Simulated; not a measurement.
# SrScTe2, r2SCAN with spin-orbit coupling: a self-consistent calculation at fixed positions

Program: an electronic-structure code (development build), plane waves with its own PAW datasets. The cell is a known structure type with other elements put in, then strained and with its atoms displaced. It was generated, and needn't be a real material.

## Input

Lengths are in Å, energies in eV and positions fractional. Keys for the starting density, mixing and convergence are left out.

```yaml
crystal:
  lattice:
    - [4.032321, 0.065011, 0.030189]
    - [-1.959859, 3.262695, -0.088679]
    - [0.019821, -2.358225, 7.69492]
  atoms:
    - { symbol: Sr, position: [0.967278, 0.004698, 0.990551] }
    - { symbol: Sc, position: [0.491051, 0.998191, 0.519491] }
    - { symbol: Te, position: [0.183026, 0.418682, 0.685652] }
    - { symbol: Te, position: [0.722377, 0.576608, 0.309348] }
kpoints:
  mp_grid: { grid: [5, 6, 3], shift: [0.0, 0.0, 0.0] }
magnetization:
  noncollinear: true
  spin_orbit: true
scf:
  occupations: { method: fermi_dirac, width: 0.0112 }
hamiltonian:
  pseudopotentials: { kind: paw_fr }
  xc: r2scan
basis:
  ecutwfc: 500
```

## Result

- Free energy: -19661.5542 eV per cell, -4915.3886 eV per atom (its zero depends on the PAW datasets)
- Energy extrapolated to zero smearing: -19661.5535 eV per cell
- Valence electrons: 53
- k-points at the start of the run: 46
- Spin: spinor wavefunctions, with every site's spin moment under 0.01 μB

Electrons near each atom are the smooth valence density's integral over a sphere (radii in Å: Sr 1.40, Sc 1.40, Te 1.40). The spheres may overlap, only waves up to 11 Å⁻¹ are summed, and the values aren't ionic charges.

| Atom | Electrons |
|---|---|
| Sr 1 | 8.10 |
| Sc 2 | 10.02 |
| Te 3 | 14.53 |
| Te 4 | 14.42 |

Long-wave Fourier components of the smooth valence density, as its integral over the cell times exp(-iG·r), in electrons:

| h k l | d, Å | Re | Im |
|---|---|---|---|
| 0 0 1 | 7.640 | -12.3 | 1.53 |
| 0 0 2 | 3.820 | -3.07 | -1.62 |
| 1 0 0 | 3.446 | 0.62 | 1.47 |
| 1 0 -1 | 3.347 | -7.23 | -3.58 |
| 1 -1 0 | 3.333 | 5.33 | 3.01 |
| 1 -1 1 | 3.280 | -7.78 | -5.07 |
| 0 1 -1 | 3.278 | -3.90 | -1.38 |
| 0 1 0 | 3.127 | -5.81 | -0.33 |
| 1 0 1 | 2.968 | 26.2 | 5.78 |
| 0 1 -2 | 2.910 | 28.1 | 0.63 |
| 1 -1 -1 | 2.871 | 23.0 | 5.22 |
| 1 0 -2 | 2.789 | 8.82 | 1.44 |
| 1 -1 2 | 2.772 | 4.64 | 4.78 |
| 0 1 1 | 2.620 | 11.1 | 1.11 |

This state isn't known to be the ground state.
